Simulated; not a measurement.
# Bi2Ni2, a composed functional: a self-consistent calculation at fixed positions

Program: an electronic-structure code (development build), plane waves with its own PAW datasets. The cell is a known structure type with other elements put in, at an estimated volume. It was generated, and needn't be a real material.

## Input

Lengths are in Å, energies in eV and positions fractional. Keys for the starting density, mixing and convergence are left out.

```yaml
crystal:
  lattice:
    - [4.506327, 0.0, 0.0]
    - [-2.253163, 3.902595, 0.0]
    - [0.0, 0.0, 5.635454]
  atoms:
    - { symbol: Bi, position: [0.3333, 0.6667, 0.25] }
    - { symbol: Bi, position: [0.6666, 0.3333, 0.75] }
    - { symbol: Ni, position: [0.0, 0.0, 0.0] }
    - { symbol: Ni, position: [0.0, 0.0, 0.5] }
kpoints:
  mp_grid: { grid: [3, 3, 2], shift: [0, 0, 0] }
magnetization:
  spin_polarized: false
scf:
  occupations: { method: gaussian, width: 0.023 }
hamiltonian:
  pseudopotentials: { kind: paw }
  xc:
    exchange: pbe
    correlation: pbe
    exx: { coeff: 0.307, omega: 0.219 }
basis:
  ecutwfc: 420
```

## Result

The hybrid ran on the mesh above. Its free energy and density were then corrected to a 5×5×3 mesh, by adding the change that a PBE run showed between the two meshes.

- Free energy: -36475.6743 eV per cell, -9118.9186 eV per atom (its zero depends on the PAW datasets)
- Valence electrons: 66
- k-points at the start of the run: 8
- Spin: not polarised

Electrons near each atom are the smooth valence density's integral over a sphere (radii in Å: Bi 1.40, Ni 1.38). The spheres may overlap, only waves up to 11 Å⁻¹ are summed, and the values aren't ionic charges.

| Atom | Electrons |
|---|---|
| Bi 1 | 12.70 |
| Bi 2 | 12.70 |
| Ni 3 | 17.32 |
| Ni 4 | 17.32 |

Long-wave Fourier components of the smooth valence density, as its integral over the cell times exp(-iG·r), in electrons:

| h k l | d, Å | Re | Im |
|---|---|---|---|
| 0 1 0 | 3.903 | 20.4 | 0.00 |
| 1 0 0 | 3.903 | 20.4 | 0.00 |
| 1 -1 0 | 3.903 | 20.4 | 0.00 |
| 0 1 1 | 3.208 | 14.5 | 0.00 |
| 0 1 -1 | 3.208 | -14.5 | 0.00 |
| 1 0 1 | 3.208 | -14.5 | 0.00 |
| 1 0 -1 | 3.208 | 14.5 | 0.00 |
| 1 -1 1 | 3.208 | 14.5 | 0.00 |
| 1 -1 -1 | 3.208 | -14.5 | 0.00 |
| 0 0 2 | 2.818 | 11.7 | 0.00 |
| 0 1 2 | 2.284 | 28.9 | 0.00 |
| 0 1 -2 | 2.284 | 28.9 | 0.00 |
| 1 0 2 | 2.284 | 28.9 | 0.00 |
| 1 0 -2 | 2.284 | 28.9 | 0.00 |

This state isn't known to be the ground state.
